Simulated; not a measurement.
# Si2S2Hf2, a composed functional: a self-consistent calculation at fixed positions

Program: an electronic-structure code (development build), plane waves with its own PAW datasets. The cell is strained, with displaced atoms. It was generated, and needn't be a real material.

## Input

Lengths are in Å, energies in eV and positions fractional. Keys for the starting density, mixing and convergence are left out.

```yaml
crystal:
  lattice:
    - [3.457097, -0.028642, -0.004659]
    - [-0.028642, 3.489719, 0.003412]
    - [-0.010589, 0.007754, 7.952741]
  atoms:
    - { symbol: Si, position: [0.086218, 0.055401, 0.00581] }
    - { symbol: Si, position: [0.45523, 0.489502, 0.978594] }
    - { symbol: S, position: [0.088064, 0.450497, 0.614626] }
    - { symbol: S, position: [0.485486, 0.002717, 0.427876] }
    - { symbol: Hf, position: [0.978436, 0.467902, 0.272249] }
    - { symbol: Hf, position: [0.56934, 0.013259, 0.71741] }
kpoints:
  mp_grid: { grid: [3, 3, 1], shift: [0, 0, 0] }
magnetization:
  spin_polarized: false
scf:
  occupations: { method: gaussian, width: 0.1959 }
hamiltonian:
  pseudopotentials: { kind: paw }
  xc: { preset: r2scan0, exx: 0.199 }
basis:
  ecutwfc: 500
```

## Result

The hybrid ran on the mesh above. Its free energy and density were then corrected to a 5×5×3 mesh, by adding the change that an r2SCAN run showed between the two meshes.

- Free energy: -34552.3819 eV per cell, -5758.7303 eV per atom (its zero depends on the PAW datasets)
- Valence electrons: 72
- k-points at the start of the run: 5
- Spin: not polarised

Electrons near each atom are the smooth valence density's integral over a sphere (radii in Å: Si 1.40, S 1.32, Hf 1.40). The spheres may overlap, only waves up to 11 Å⁻¹ are summed, and the values aren't ionic charges.

| Atom | Electrons |
|---|---|
| Si 1 | 3.99 |
| Si 2 | 3.97 |
| S 3 | 5.73 |
| S 4 | 5.69 |
| Hf 5 | 23.91 |
| Hf 6 | 24.32 |

Long-wave Fourier components of the smooth valence density, as the integral over the cell of the density times exp(-iG·r), in electrons:

| h k l | d, Å | Re | Im |
|---|---|---|---|
| 0 0 1 | 7.953 | -10.4 | 1.26 |
| 0 0 2 | 3.976 | -31.3 | -2.89 |
| 0 1 0 | 3.489 | 0.46 | -7.20 |
| 1 0 0 | 3.457 | 0.89 | 7.28 |
| 0 1 1 | 3.198 | -3.34 | 32.8 |
| 0 1 -1 | 3.193 | -0.28 | -30.8 |
| 1 0 -1 | 3.173 | 5.60 | 29.4 |
| 1 0 1 | 3.167 | -2.66 | -32.5 |
| 0 0 3 | 2.651 | 17.6 | 1.34 |
| 0 1 2 | 2.625 | 1.07 | -3.35 |
| 0 1 -2 | 2.620 | 1.67 | 11.0 |
| 1 0 -2 | 2.612 | -4.07 | -15.4 |
| 1 0 2 | 2.605 | -1.78 | -2.50 |
| 1 -1 0 | 2.476 | -30.9 | 7.38 |

This state isn't known to be the ground state.
